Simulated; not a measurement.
# Cu6As2, a composed functional: a self-consistent calculation at fixed positions

Program: an electronic-structure code (development build), plane waves with its own PAW datasets. The cell is a known structure type with other elements put in, at an estimated volume. It was generated, and needn't be a real material.

## Input

Lengths are in Å, energies in eV and positions fractional. Keys for the starting density, mixing and convergence are left out.

```yaml
crystal:
  lattice:
    - [4.229325, 0.0, 0.0]
    - [-2.114662, 3.662707, 0.0]
    - [0.0, 0.0, 7.427157]
  atoms:
    - { symbol: Cu, position: [0.0, 0.0, 0.2] }
    - { symbol: Cu, position: [0.0, 0.0, 0.8] }
    - { symbol: As, position: [0.3333, 0.6667, 0.29] }
    - { symbol: As, position: [0.6667, 0.3333, 0.71] }
    - { symbol: Cu, position: [0.3333, 0.6667, 0.58] }
    - { symbol: Cu, position: [0.6667, 0.3333, 0.42] }
    - { symbol: Cu, position: [0.3333, 0.6667, 0.96] }
    - { symbol: Cu, position: [0.6667, 0.3333, 0.04] }
kpoints:
  mp_grid: { grid: [5, 5, 3], shift: [0.0, 0.0, 0.5] }
magnetization:
  spin_polarized: false
scf:
  occupations: { method: fermi_dirac, width: 0.1086 }
  lower_state_search: "off"
hamiltonian:
  pseudopotentials: { kind: paw }
  xc:
    exchange: { pbe: { weight: 1.0, kappa: 0.465, mu: 0.2436 } }
    correlation: pbe
basis:
  ecutwfc: 420
```

## Result

- Free energy: -49478.3988 eV per cell, -6184.7999 eV per atom (its zero depends on the PAW datasets)
- Energy extrapolated to zero smearing: -49478.3402 eV per cell
- Valence electrons: 144
- k-points at the start of the run: 24
- Spin: not polarised

Electrons near each atom are the smooth valence density's integral over a sphere (radii in Å: Cu 1.40, As 1.40). The spheres may overlap, only waves up to 11 Å⁻¹ are summed, and the values aren't ionic charges.

| Atom | Electrons |
|---|---|
| Cu 1 | 18.50 |
| Cu 2 | 18.50 |
| As 3 | 14.49 |
| As 4 | 14.49 |
| Cu 5 | 18.76 |
| Cu 6 | 18.76 |
| Cu 7 | 18.58 |
| Cu 8 | 18.58 |

Long-wave Fourier components of the smooth valence density, as the integral over the cell of the density times exp(-iG·r), in electrons:

| h k l | d, Å | Re | Im |
|---|---|---|---|
| 0 0 1 | 7.427 | 7.61 | 0.00 |
| 0 0 2 | 3.714 | -0.66 | 0.00 |
| 0 1 0 | 3.663 | -11.2 | 0.00 |
| 1 0 0 | 3.663 | -11.2 | 0.00 |
| 1 -1 0 | 3.663 | -11.3 | 0.00 |
| 0 1 1 | 3.285 | 9.31 | 0.00 |
| 0 1 -1 | 3.285 | 11.9 | 0.00 |
| 1 0 1 | 3.285 | 11.9 | 0.00 |
| 1 0 -1 | 3.285 | 9.31 | 0.00 |
| 1 -1 1 | 3.285 | 9.32 | 0.00 |
| 1 -1 -1 | 3.285 | 11.9 | 0.00 |
| 0 1 2 | 2.608 | -32.2 | 0.00 |
| 0 1 -2 | 2.608 | -34.1 | 0.00 |
| 1 0 2 | 2.608 | -34.1 | 0.00 |

This state isn't known to be the ground state.
